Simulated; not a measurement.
# Ca2Se6Yb2, r2SCAN: a self-consistent calculation at fixed positions

Program: an electronic-structure code (development build), plane waves with its own PAW datasets. The cell is a known structure type with other elements put in, at an estimated volume. It was generated, and needn't be a real material.

## Input

Lengths are in Å, energies in eV and positions fractional. Keys for the starting density, mixing and convergence are left out.

```yaml
crystal:
  lattice:
    - [4.001321, 0.0, 0.0]
    - [2.000661, -6.449835, 0.0]
    - [0.0, 0.0, -9.784598]
  atoms:
    - { symbol: Ca, position: [0.74759, 0.50482, 0.75] }
    - { symbol: Ca, position: [0.25241, 0.49518, 0.25] }
    - { symbol: Se, position: [0.0831, 0.8338, 0.75] }
    - { symbol: Se, position: [0.9169, 0.1662, 0.25] }
    - { symbol: Yb, position: [0.0, 0.0, 0.0] }
    - { symbol: Yb, position: [0.0, 0.0, 0.5] }
    - { symbol: Se, position: [0.35719, 0.28562, 0.9393] }
    - { symbol: Se, position: [0.64281, 0.71438, 0.4393] }
    - { symbol: Se, position: [0.64281, 0.71438, 0.0607] }
    - { symbol: Se, position: [0.35719, 0.28562, 0.5607] }
kpoints:
  mp_grid: { grid: [5, 3, 2], shift: [0.0, 0.5, 0.5] }
magnetization:
  spin_polarized: false
scf:
  occupations: { method: fermi_dirac }
  lower_state_search: standard
hamiltonian:
  pseudopotentials: { kind: paw }
  xc: r2scan
basis:
  ecutwfc: 500
```

## Result

- Free energy: -64140.0632 eV per cell, -6414.0063 eV per atom (its zero depends on the PAW datasets)
- Energy extrapolated to zero smearing: -64139.8486 eV per cell
- Valence electrons: 164
- k-points at the start of the run: 8
- Spin: not polarised

Electrons near each atom are the smooth valence density's integral over a sphere (radii in Å: Ca 1.40, Se 1.40, Yb 1.40). The spheres may overlap, only waves up to 11 Å⁻¹ are summed, and the values aren't ionic charges.

| Atom | Electrons |
|---|---|
| Ca 1 | 8.37 |
| Ca 2 | 8.37 |
| Se 3 | 15.13 |
| Se 4 | 15.13 |
| Yb 5 | 22.08 |
| Yb 6 | 22.08 |
| Se 7 | 15.05 |
| Se 8 | 15.05 |
| Se 9 | 15.05 |
| Se 10 | 15.05 |

Long-wave Fourier components of the smooth valence density, as its integral over the cell times exp(-iG·r), in electrons:

| h k l | d, Å | Re | Im |
|---|---|---|---|
| 0 1 0 | 6.450 | 28.2 | 0.00 |
| 0 1 1 | 5.385 | -4.45 | 0.00 |
| 0 1 -1 | 5.385 | 4.45 | 0.00 |
| 0 0 2 | 4.892 | 37.4 | 0.00 |
| 0 1 2 | 3.898 | 29.9 | 0.00 |
| 0 1 -2 | 3.898 | 29.9 | 0.00 |
| 1 0 0 | 3.822 | 27.2 | 0.00 |
| 1 1 0 | 3.822 | 27.2 | 0.00 |
| 1 0 1 | 3.560 | 13.5 | 0.00 |
| 1 0 -1 | 3.560 | -13.5 | 0.00 |
| 1 1 1 | 3.560 | -13.5 | 0.00 |
| 1 1 -1 | 3.560 | 13.5 | 0.00 |
| 0 2 0 | 3.225 | -6.64 | 0.00 |
| 0 2 1 | 3.063 | -25.7 | 0.00 |

This state isn't known to be the ground state.
